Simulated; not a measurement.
# Os4Al8, r2SCAN: a self-consistent calculation at fixed positions

Program: an electronic-structure code (development build), plane waves with its own PAW datasets. The cell is a known structure type with other elements put in, at an estimated volume. It was generated, and needn't be a real material.

## Input

Lengths are in Å, energies in eV and positions fractional. Keys for the starting density, mixing and convergence are left out.

```yaml
crystal:
  lattice:
    - [5.10370126, 0.0, 0.0]
    - [0.0, 5.10370126, 0.0]
    - [0.0, 0.0, 5.10370126]
  atoms:
    - { symbol: Os, position: [0.0, 0.0, 0.0] }
    - { symbol: Os, position: [0.5, 0.0, 0.5] }
    - { symbol: Os, position: [0.5, 0.5, 0.0] }
    - { symbol: Os, position: [0.0, 0.5, 0.5] }
    - { symbol: Al, position: [0.38616, 0.38616, 0.38616] }
    - { symbol: Al, position: [0.11384, 0.61384, 0.88616] }
    - { symbol: Al, position: [0.88616, 0.11384, 0.61384] }
    - { symbol: Al, position: [0.61384, 0.88616, 0.11384] }
    - { symbol: Al, position: [0.61384, 0.61384, 0.61384] }
    - { symbol: Al, position: [0.88616, 0.38616, 0.11384] }
    - { symbol: Al, position: [0.11384, 0.88616, 0.38616] }
    - { symbol: Al, position: [0.38616, 0.11384, 0.88616] }
kpoints:
  mp_grid: { grid: [4, 4, 4], shift: [0.5, 0.5, 0.5] }
magnetization:
  spin_polarized: false
scf:
  occupations: { method: fermi_dirac }
  lower_state_search: "off"
hamiltonian:
  pseudopotentials: { kind: paw }
  xc: r2scan
basis:
  ecutwfc: 500
```

## Result

- Free energy: -49880.7056 eV per cell, -4156.7255 eV per atom (its zero depends on the PAW datasets)
- Energy extrapolated to zero smearing: -49880.6303 eV per cell
- Valence electrons: 88
- k-points at the start of the run: 4
- Spin: not polarised

Electrons near each atom are the smooth valence density's integral over a sphere (radii in Å: Os 1.40, Al 1.40). The spheres may overlap, only waves up to 11 Å⁻¹ are summed, and the values aren't ionic charges.

| Atom | Electrons |
|---|---|
| Os 1 | 16.38 |
| Os 2 | 16.38 |
| Os 3 | 16.38 |
| Os 4 | 16.38 |
| Al 5 | 4.13 |
| Al 6 | 4.13 |
| Al 7 | 4.13 |
| Al 8 | 4.13 |
| Al 9 | 4.13 |
| Al 10 | 4.13 |
| Al 11 | 4.13 |
| Al 12 | 4.13 |

Long-wave Fourier components of the smooth valence density, as its integral over the cell times exp(-iG·r), in electrons:

| h k l | d, Å | Re | Im |
|---|---|---|---|
| 1 1 1 | 2.947 | 34.9 | 0.00 |
| 1 1 -1 | 2.947 | 34.9 | 0.00 |
| 1 -1 1 | 2.947 | 34.9 | 0.00 |
| 1 -1 -1 | 2.947 | 34.9 | 0.00 |
| 0 0 2 | 2.552 | 31.1 | 0.00 |
| 0 2 0 | 2.552 | 31.1 | 0.00 |
| 2 0 0 | 2.552 | 31.1 | 0.00 |
| 1 1 2 | 2.084 | 0.42 | 0.00 |
| 1 1 -2 | 2.084 | -0.42 | 0.00 |
| 1 -1 2 | 2.084 | -0.42 | 0.00 |
| 1 -1 -2 | 2.084 | 0.42 | 0.00 |
| 1 2 1 | 2.084 | 0.42 | 0.00 |
| 1 2 -1 | 2.084 | 0.42 | 0.00 |
| 1 -2 1 | 2.084 | -0.42 | 0.00 |

This state isn't known to be the ground state.
